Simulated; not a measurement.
# Ag2Te4Ga2, PBE: a self-consistent calculation at fixed positions

Program: an electronic-structure code (development build), plane waves with its own PAW datasets. The cell matches entry 1509354 of the Crystallography Open Database, at 1.038 times its volume per atom.

## Input

Lengths are in Å, energies in eV and positions fractional. Keys for the starting density, mixing and convergence are left out.

```yaml
crystal:
  lattice:
    - [0.0, 6.367023, 0.0]
    - [6.367023, 0.0, 0.0]
    - [3.183512, 3.183512, -6.045027]
  atoms:
    - { symbol: Ag, position: [0.0, 0.0, 0.0] }
    - { symbol: Ag, position: [0.75, 0.25, 0.5] }
    - { symbol: Te, position: [0.375, 0.385, 0.75] }
    - { symbol: Te, position: [0.615, 0.125, 0.25] }
    - { symbol: Te, position: [0.875, 0.865, 0.75] }
    - { symbol: Te, position: [0.135, 0.625, 0.25] }
    - { symbol: Ga, position: [0.5, 0.5, 0.0] }
    - { symbol: Ga, position: [0.25, 0.75, 0.5] }
kpoints:
  mp_grid: { grid: [3, 3, 3], shift: [0.0, 0.0, 0.0] }
magnetization:
  spin_polarized: false
scf:
  occupations: { method: fermi_dirac }
  lower_state_search: "off"
hamiltonian:
  pseudopotentials: { kind: paw }
  xc: pbe
basis:
  ecutwfc: 420
```

## Result

- Free energy: -50669.1657 eV per cell, -6333.6457 eV per atom (its zero depends on the PAW datasets)
- Energy extrapolated to zero smearing: -50669.1587 eV per cell
- Valence electrons: 128
- k-points at the start of the run: 6
- Spin: not polarised

Electrons near each atom are the smooth valence density's integral over a sphere (radii in Å: Ag 1.40, Te 1.40, Ga 1.40). The spheres may overlap, only waves up to 11 Å⁻¹ are summed, and the values aren't ionic charges.

| Atom | Electrons |
|---|---|
| Ag 1 | 18.12 |
| Ag 2 | 18.12 |
| Te 3 | 14.16 |
| Te 4 | 14.16 |
| Te 5 | 14.16 |
| Te 6 | 14.16 |
| Ga 7 | 11.97 |
| Ga 8 | 11.97 |

Long-wave Fourier components of the smooth valence density, as its integral over the cell times exp(-iG·r), in electrons:

| h k l | d, Å | Re | Im |
|---|---|---|---|
| 0 1 1 | 5.634 | 4.14 | 4.14 |
| 1 0 0 | 5.634 | 4.14 | 4.14 |
| 1 0 1 | 5.634 | 4.14 | -4.14 |
| 0 1 0 | 5.634 | 4.14 | -4.14 |
| 1 1 2 | 3.611 | 48.1 | -43.2 |
| 1 1 0 | 3.611 | 48.1 | 43.2 |
| 1 -1 1 | 3.611 | 48.1 | 43.2 |
| 1 -1 -1 | 3.611 | 48.1 | -43.2 |
| 0 1 2 | 3.405 | 5.09 | -5.09 |
| 1 0 -1 | 3.405 | 5.09 | -5.09 |
| 0 1 -1 | 3.405 | 5.09 | 5.09 |
| 1 0 2 | 3.405 | 5.09 | 5.09 |
| 0 2 1 | 3.183 | 5.64 | 0.00 |
| 2 0 1 | 3.183 | 5.64 | 0.00 |

This state isn't known to be the ground state.
